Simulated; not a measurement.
# NC3H5, PBEsol: a self-consistent calculation at fixed positions

Program: an electronic-structure code (development build), plane waves with its own PAW datasets. The cell is a crystal's, with a point defect. It was generated, and needn't be a real material.

## Input

Lengths are in Å, energies in eV and positions fractional. Keys for the starting density, mixing and convergence are left out.

```yaml
crystal:
  lattice:
    - [0.709536, 3.079907, 2.548804]
    - [2.249943, -3.229002, 2.552441]
    - [2.97531, 3.213977, -2.532158]
  atoms:
    - { symbol: "N", position: [0.443774, 0.037269, 0.942882] }
    - { symbol: C, position: [0.88237, 0.759761, 0.40808] }
    - { symbol: C, position: [0.590541, 0.71367, 0.698741] }
    - { symbol: C, position: [0.059409, 0.013764, 0.489782] }
    - { symbol: H, position: [0.389303, 0.556829, 0.596982] }
    - { symbol: H, position: [0.727511, 0.594708, 0.770198] }
    - { symbol: H, position: [0.36649, 0.980014, 0.112145] }
    - { symbol: H, position: [0.284898, 0.132701, 0.86848] }
    - { symbol: H, position: [0.665274, 0.184994, 0.962683] }
kpoints:
  mp_grid: { grid: [5, 4, 4], shift: [0.5, 0.5, 0.0] }
magnetization:
  spin_polarized: false
scf:
  occupations: { method: fermi_dirac, width: 0.0226 }
  lower_state_search: "off"
hamiltonian:
  pseudopotentials: { kind: paw }
  xc: pbesol
total_charge: -1
basis:
  ecutwfc: 420
```

## Result

- Free energy: -1189.5819 eV per cell, -132.1758 eV per atom (its zero depends on the PAW datasets)
- Energy extrapolated to zero smearing: -1189.5817 eV per cell
- Valence electrons: 23
- k-points at the start of the run: 40
- Spin: not polarised

Electrons near each atom are the smooth valence density's integral over a sphere (radii in Å: N 1.02, C 1.06, H 0.66). The spheres may overlap, only waves up to 11 Å⁻¹ are summed, and the values aren't ionic charges.

| Atom | Electrons |
|---|---|
| N 1 | 5.64 |
| C 2 | 4.24 |
| C 3 | 4.48 |
| C 4 | 4.11 |
| H 5 | 0.84 |
| H 6 | 0.93 |
| H 7 | 1.06 |
| H 8 | 0.89 |
| H 9 | 0.85 |

Long-wave Fourier components of the smooth valence density, as its integral over the cell times exp(-iG·r), in electrons:

| h k l | d, Å | Re | Im |
|---|---|---|---|
| 0 0 1 | 4.423 | -1.83 | 3.81 |
| 0 1 0 | 4.239 | 6.63 | 4.34 |
| 0 1 -1 | 4.013 | 2.86 | -4.38 |
| 1 0 0 | 3.908 | -2.66 | 0.70 |
| 1 0 1 | 3.388 | -7.24 | -6.67 |
| 1 -1 1 | 3.151 | -9.79 | -0.84 |
| 1 1 0 | 2.905 | -3.61 | -2.52 |
| 1 -1 0 | 2.843 | 2.70 | -3.24 |
| 1 0 -1 | 2.616 | -5.08 | 2.31 |
| 0 1 1 | 2.570 | 1.39 | -3.85 |
| 1 1 -1 | 2.545 | -6.76 | 0.53 |
| 0 1 -2 | 2.420 | 4.13 | -4.62 |
| 1 -1 2 | 2.357 | 2.02 | -3.31 |
| 0 2 -1 | 2.329 | -0.17 | -1.29 |

This state isn't known to be the ground state.
